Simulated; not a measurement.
# Pr2Cl6, PBE +U: a self-consistent calculation at fixed positions

Program: an electronic-structure code (development build), plane waves with its own PAW datasets. The cell is a known structure type with other elements put in, at an estimated volume. It was generated, and needn't be a real material.

## Input

Lengths are in Å, energies in eV and positions fractional. Keys for the starting density, mixing and convergence are left out.

```yaml
crystal:
  lattice:
    - [7.619151, 0.0, 0.0]
    - [-3.809575, 6.598381, 0.0]
    - [0.0, 0.0, 4.375333]
  atoms:
    - { symbol: Pr, position: [0.3333, 0.6667, 0.25] }
    - { symbol: Pr, position: [0.6666, 0.3333, 0.75] }
    - { symbol: Cl, position: [0.375, 0.292, 0.25] }
    - { symbol: Cl, position: [0.083, 0.375, 0.75] }
    - { symbol: Cl, position: [0.708, 0.083, 0.25] }
    - { symbol: Cl, position: [0.625, 0.708, 0.75] }
    - { symbol: Cl, position: [0.917, 0.625, 0.25] }
    - { symbol: Cl, position: [0.292, 0.917, 0.75] }
kpoints:
  mp_grid: { grid: [3, 3, 4], shift: [0.0, 0.0, 0.5] }
magnetization:
  spin_polarized: true
scf:
  occupations: { method: fermi_dirac }
hamiltonian:
  pseudopotentials: { kind: paw }
  xc: pbe
  hubbard:
    projectors: all-electron-ortho-atomic
    sites: [{ species: Pr, l: f, u_eff: 5.07 }]
    double_counting: amf
basis:
  ecutwfc: 420
```

## Result

- Free energy: -20371.4316 eV per cell, -2546.4290 eV per atom (its zero depends on the PAW datasets)
- Energy extrapolated to zero smearing: -20371.4316 eV per cell
- Valence electrons: 68
- k-points at the start of the run: 18 (the crystal's symmetry wasn't imposed)
- Spin: collinear, with every site's spin moment under 0.01 μB

Electrons near each atom are the smooth valence density's integral over a sphere (radii in Å: Pr 1.40, Cl 1.28). The spheres may overlap, only waves up to 11 Å⁻¹ are summed, and the values aren't ionic charges.

| Atom | Electrons |
|---|---|
| Pr 1 | 10.15 |
| Pr 2 | 10.15 |
| Cl 3 | 6.20 |
| Cl 4 | 6.20 |
| Cl 5 | 6.20 |
| Cl 6 | 6.20 |
| Cl 7 | 6.20 |
| Cl 8 | 6.20 |

Long-wave Fourier components of the smooth valence density, as its integral over the cell times exp(-iG·r), in electrons:

| h k l | d, Å | Re | Im |
|---|---|---|---|
| 0 1 0 | 6.598 | -11.5 | 0.00 |
| 1 0 0 | 6.598 | -11.5 | 0.00 |
| 1 -1 0 | 6.598 | -11.5 | 0.00 |
| 1 1 0 | 3.810 | 3.49 | 0.00 |
| 1 -2 0 | 3.810 | 3.49 | 0.00 |
| 2 -1 0 | 3.810 | 3.49 | 0.01 |
| 0 1 1 | 3.647 | 5.30 | 0.00 |
| 0 1 -1 | 3.647 | -5.30 | 0.00 |
| 1 0 1 | 3.647 | -5.30 | 0.00 |
| 1 0 -1 | 3.647 | 5.30 | 0.00 |
| 1 -1 1 | 3.647 | 5.30 | 0.00 |
| 1 -1 -1 | 3.647 | -5.30 | 0.00 |
| 0 2 0 | 3.299 | -8.93 | 0.00 |
| 2 0 0 | 3.299 | -8.92 | 0.00 |

This state isn't known to be the ground state. An open f shell has many self-consistent states, and a run often ends in a higher one.
